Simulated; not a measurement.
# Br6Pr2, PBE: a self-consistent calculation at fixed positions

Program: an electronic-structure code (development build), plane waves with its own PAW datasets. The cell is a slab in vacuum. It was generated, and needn't be a real material.

## Input

Lengths are in Å, energies in eV and positions fractional. Keys for the starting density, mixing and convergence are left out.

```yaml
crystal:
  lattice:
    - [4.376432, 0.0, 0.0]
    - [-0.12727, -7.930556, 0.0]
    - [0.0, 0.0, 15.228624]
  atoms:
    - { symbol: Br, position: [0.217419, 0.541928, 0.132144] }
    - { symbol: Br, position: [0.779994, 0.816191, 0.271889] }
    - { symbol: Br, position: [0.201088, 0.12935, 0.217541] }
    - { symbol: Br, position: [0.776165, 0.227853, 0.029009] }
    - { symbol: Br, position: [0.270795, 0.506629, 0.366689] }
    - { symbol: Br, position: [0.7726, 0.167766, 0.380129] }
    - { symbol: Pr, position: [0.308631, 0.904973, 0.372846] }
    - { symbol: Pr, position: [0.707733, 0.423548, 0.247341] }
kpoints:
  mp_grid: { grid: [4, 3, 1], shift: [0.5, 0.5, 0.0] }
magnetization:
  spin_polarized: false
scf:
  occupations: { method: fermi_dirac }
  lower_state_search: "off"
hamiltonian:
  pseudopotentials: { kind: paw }
  xc: pbe
basis:
  ecutwfc: 420
```

## Result

- Free energy: -30577.8154 eV per cell, -3822.2269 eV per atom (its zero depends on the PAW datasets)
- Energy extrapolated to zero smearing: -30577.2230 eV per cell
- Valence electrons: 68
- k-points at the start of the run: 6
- Spin: not polarised

Electrons near each atom are the smooth valence density's integral over a sphere (radii in Å: Br 1.40, Pr 1.40). The spheres may overlap, only waves up to 11 Å⁻¹ are summed, and the values aren't ionic charges.

| Atom | Electrons |
|---|---|
| Br 1 | 6.06 |
| Br 2 | 6.20 |
| Br 3 | 6.07 |
| Br 4 | 5.89 |
| Br 5 | 6.17 |
| Br 6 | 6.18 |
| Pr 7 | 10.47 |
| Pr 8 | 10.36 |

Long-wave Fourier components of the smooth valence density, as its integral over the cell times exp(-iG·r), in electrons:

| h k l | d, Å | Re | Im |
|---|---|---|---|
| 0 0 1 | 15.229 | -5.87 | -50.5 |
| 0 1 0 | 7.931 | -2.22 | -7.68 |
| 0 0 2 | 7.614 | -17.8 | 13.9 |
| 0 1 1 | 7.034 | -9.68 | -3.80 |
| 0 1 -1 | 7.034 | -4.12 | -10.2 |
| 0 1 2 | 5.492 | 0.08 | 7.06 |
| 0 1 -2 | 5.492 | 9.11 | -12.1 |
| 0 0 3 | 5.076 | 13.5 | -1.02 |
| 1 0 0 | 4.376 | -1.21 | 0.40 |
| 0 1 3 | 4.275 | 7.50 | -4.27 |
| 0 1 -3 | 4.275 | 5.09 | 4.57 |
| 1 0 1 | 4.206 | 3.14 | 6.27 |
| 1 0 -1 | 4.206 | 3.70 | 3.68 |
| 0 2 0 | 3.965 | 5.86 | 4.88 |

This state isn't known to be the ground state.
